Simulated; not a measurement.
# LiIn2, PBE: a self-consistent calculation at fixed positions

Program: an electronic-structure code (development build), plane waves with its own PAW datasets. The cell is a known structure type with other elements put in, at an estimated volume. It was generated, and needn't be a real material.

## Input

Lengths are in Å, energies in eV and positions fractional. Keys for the starting density, mixing and convergence are left out.

```yaml
crystal:
  lattice:
    - [4.595586, 0.0, 0.0]
    - [-2.297793, 3.979898, 0.0]
    - [0.0, 0.0, 3.425884]
  atoms:
    - { symbol: Li, position: [0.0, 0.0, 0.0] }
    - { symbol: In, position: [0.3333, 0.6667, 0.5] }
    - { symbol: In, position: [0.6666, 0.3333, 0.5] }
kpoints:
  mp_grid: { grid: [5, 5, 5], shift: [0.0, 0.0, 0.5] }
magnetization:
  spin_polarized: false
scf:
  occupations: { method: fermi_dirac, width: 0.0409 }
  lower_state_search: "off"
hamiltonian:
  pseudopotentials: { kind: paw }
  xc: pbe
basis:
  ecutwfc: 420
```

## Result

- Free energy: -11400.3809 eV per cell, -3800.1270 eV per atom (its zero depends on the PAW datasets)
- Energy extrapolated to zero smearing: -11400.3771 eV per cell
- Valence electrons: 29
- k-points at the start of the run: 27
- Spin: not polarised

Electrons near each atom are the smooth valence density's integral over a sphere (radii in Å: Li 1.40, In 1.40). The spheres may overlap, only waves up to 11 Å⁻¹ are summed, and the values aren't ionic charges.

| Atom | Electrons |
|---|---|
| Li 1 | 2.54 |
| In 2 | 11.66 |
| In 3 | 11.66 |

Long-wave Fourier components of the smooth valence density, as its integral over the cell times exp(-iG·r), in electrons:

| h k l | d, Å | Re | Im |
|---|---|---|---|
| 0 1 0 | 3.980 | -7.19 | 0.00 |
| 1 0 0 | 3.980 | -7.20 | 0.00 |
| 1 -1 0 | 3.980 | -7.20 | 0.00 |
| 0 0 1 | 3.426 | -14.9 | 0.00 |
| 0 1 1 | 2.596 | 8.24 | 0.00 |
| 0 1 -1 | 2.596 | 8.24 | 0.00 |
| 1 0 1 | 2.596 | 8.24 | 0.00 |
| 1 0 -1 | 2.596 | 8.24 | 0.00 |
| 1 -1 1 | 2.596 | 8.24 | 0.00 |
| 1 -1 -1 | 2.596 | 8.24 | 0.00 |
| 1 1 0 | 2.298 | 12.8 | 0.00 |
| 1 -2 0 | 2.298 | 12.8 | 0.00 |
| 2 -1 0 | 2.298 | 12.8 | 0.01 |
| 0 2 0 | 1.990 | -3.09 | 0.00 |

This state isn't known to be the ground state.
